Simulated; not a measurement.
# FeAlF5, r2SCAN +U: a self-consistent calculation at fixed positions

Program: an electronic-structure code (development build), plane waves with its own PAW datasets. The cell is strained, with displaced atoms. It was generated, and needn't be a real material.

## Input

Lengths are in Å, energies in eV and positions fractional. Keys for the starting density, mixing and convergence are left out.

```yaml
crystal:
  lattice:
    - [-0.00071, 0.002026, 3.48785]
    - [3.642894, -3.039416, 1.741417]
    - [3.643791, 3.03964, -1.7429]
  atoms:
    - { symbol: Fe, position: [0.954515, 0.998757, 0.960979] }
    - { symbol: Al, position: [0.026527, 0.477835, 0.513588] }
    - { symbol: F, position: [0.069804, 0.748866, 0.744548] }
    - { symbol: F, position: [0.988448, 0.268537, 0.230143] }
    - { symbol: F, position: [0.51082, 0.480392, 0.511399] }
    - { symbol: F, position: [0.68103, 0.781313, 0.193232] }
    - { symbol: F, position: [0.25419, 0.196057, 0.80465] }
kpoints:
  mp_grid: { grid: [6, 4, 4], shift: [0.5, 0.5, 0.5] }
magnetization:
  spin_polarized: true
scf:
  occupations: { method: fermi_dirac }
hamiltonian:
  pseudopotentials: { kind: paw }
  xc: r2scan
  hubbard:
    projectors: all-electron-ortho-atomic
    sites: [{ species: Fe, l: d, u_eff: 2.83 }]
basis:
  ecutwfc: 500
```

## Result

- Free energy: -9081.6868 eV per cell, -1297.3838 eV per atom (its zero depends on the PAW datasets)
- Energy extrapolated to zero smearing: -9081.6868 eV per cell
- Valence electrons: 54
- k-points at the start of the run: 48
- Spin: collinear
- Total spin moment of the cell: about 4.0 μB

Electrons near each atom are the smooth valence density's integral over a sphere (radii in Å: Fe 1.40, Al 1.40, F 0.96). The spheres may overlap, only waves up to 11 Å⁻¹ are summed, and the values aren't ionic charges. The spin moments are the program's own, from other spheres that don't overlap.

| Atom | Electrons | Spin moment, μB |
|---|---|---|
| Fe 1 | 15.93 | 3.20 |
| Al 2 | 4.90 | 0.00 |
| F 3 | 6.89 | 0.06 |
| F 4 | 6.82 | 0.03 |
| F 5 | 6.90 | 0.00 |
| F 6 | 6.79 | 0.04 |
| F 7 | 6.87 | 0.05 |

Eigenvalues of the Hubbard occupation matrices (spin up; spin down):

- Fe 1 3d: 0.98 1.00 1.00 1.00 1.00; 0.04 0.04 0.05 0.11 0.98

Long-wave Fourier components of the smooth valence density, as its integral over the cell times exp(-iG·r), in electrons:

| h k l | d, Å | Re | Im |
|---|---|---|---|
| 0 0 1 | 4.669 | 10.4 | 3.78 |
| 0 1 0 | 4.669 | 8.42 | -0.56 |
| 0 1 1 | 3.643 | 18.5 | 4.09 |
| 1 0 -1 | 3.147 | 3.47 | -1.04 |
| 1 1 0 | 3.146 | 7.50 | 0.10 |
| 0 1 -1 | 3.041 | 18.7 | -3.53 |
| 1 0 0 | 3.027 | 13.8 | 1.06 |
| 1 1 -1 | 3.024 | 12.6 | -4.70 |
| 0 0 2 | 2.334 | -3.19 | 2.31 |
| 0 2 0 | 2.334 | -2.93 | 1.21 |
| 1 -1 -1 | 2.329 | -5.01 | 2.51 |
| 1 1 1 | 2.328 | -8.01 | 5.69 |
| 1 0 -2 | 2.327 | -7.90 | -0.06 |
| 1 2 0 | 2.326 | -6.79 | 3.78 |

This state isn't known to be the ground state.
